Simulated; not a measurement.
# Mg2I4, a composed functional: a self-consistent calculation at fixed positions

Program: an electronic-structure code (development build), plane waves with its own PAW datasets. The cell is strained, with displaced atoms. It was generated, and needn't be a real material.

## Input

Lengths are in Å, energies in eV and positions fractional. Keys for the starting density, mixing and convergence are left out.

```yaml
crystal:
  lattice:
    - [6.157759, 3.575846, 0.038173]
    - [-2.028484, 3.534099, -0.032977]
    - [0.059121, -0.029148, 6.814731]
  atoms:
    - { symbol: Mg, position: [0.986747, 0.917139, 0.986959] }
    - { symbol: Mg, position: [0.527714, 0.491506, 0.963992] }
    - { symbol: I, position: [0.180742, 0.398252, 0.283492] }
    - { symbol: I, position: [0.663648, 0.95937, 0.232078] }
    - { symbol: I, position: [0.35701, 0.954213, 0.748951] }
    - { symbol: I, position: [0.860212, 0.442605, 0.78275] }
kpoints:
  mp_grid: { grid: [3, 5, 3], shift: [0.5, 0.0, 0.5] }
magnetization:
  spin_polarized: false
scf:
  occupations: { method: gaussian, width: 0.0644 }
  lower_state_search: "off"
hamiltonian:
  pseudopotentials: { kind: paw }
  xc: { exchange: rpbe, correlation: none }
basis:
  ecutwfc: 420
```

## Result

- Free energy: -33609.7990 eV per cell, -5601.6332 eV per atom (its zero depends on the PAW datasets)
- Energy extrapolated to zero smearing: -33609.7990 eV per cell
- Valence electrons: 88
- k-points at the start of the run: 23
- Spin: not polarised

Electrons near each atom are the smooth valence density's integral over a sphere (radii in Å: Mg 1.40, I 1.40). The spheres may overlap, only waves up to 11 Å⁻¹ are summed, and the values aren't ionic charges.

| Atom | Electrons |
|---|---|
| Mg 1 | 8.91 |
| Mg 2 | 8.92 |
| I 3 | 15.13 |
| I 4 | 15.19 |
| I 5 | 15.19 |
| I 6 | 15.29 |

Long-wave Fourier components of the smooth valence density, as its integral over the cell times exp(-iG·r), in electrons:

| h k l | d, Å | Re | Im |
|---|---|---|---|
| 1 0 0 | 7.120 | -1.11 | 1.28 |
| 0 0 1 | 6.814 | 19.2 | 2.65 |
| 1 0 1 | 4.950 | -0.42 | 8.46 |
| 1 0 -1 | 4.896 | 0.58 | 8.11 |
| 0 1 0 | 4.074 | 1.31 | -1.65 |
| 2 0 0 | 3.560 | -3.10 | 2.27 |
| 1 1 0 | 3.544 | -12.9 | -4.73 |
| 1 -1 0 | 3.529 | -6.24 | 5.15 |
| 0 1 -1 | 3.522 | 3.46 | 6.90 |
| 0 1 1 | 3.472 | -3.22 | 1.54 |
| 0 0 2 | 3.407 | -28.7 | 10.9 |
| 2 0 1 | 3.170 | -23.3 | 11.0 |
| 1 -1 1 | 3.158 | 42.7 | -21.3 |
| 1 1 -1 | 3.156 | -18.6 | -10.4 |

This state isn't known to be the ground state.
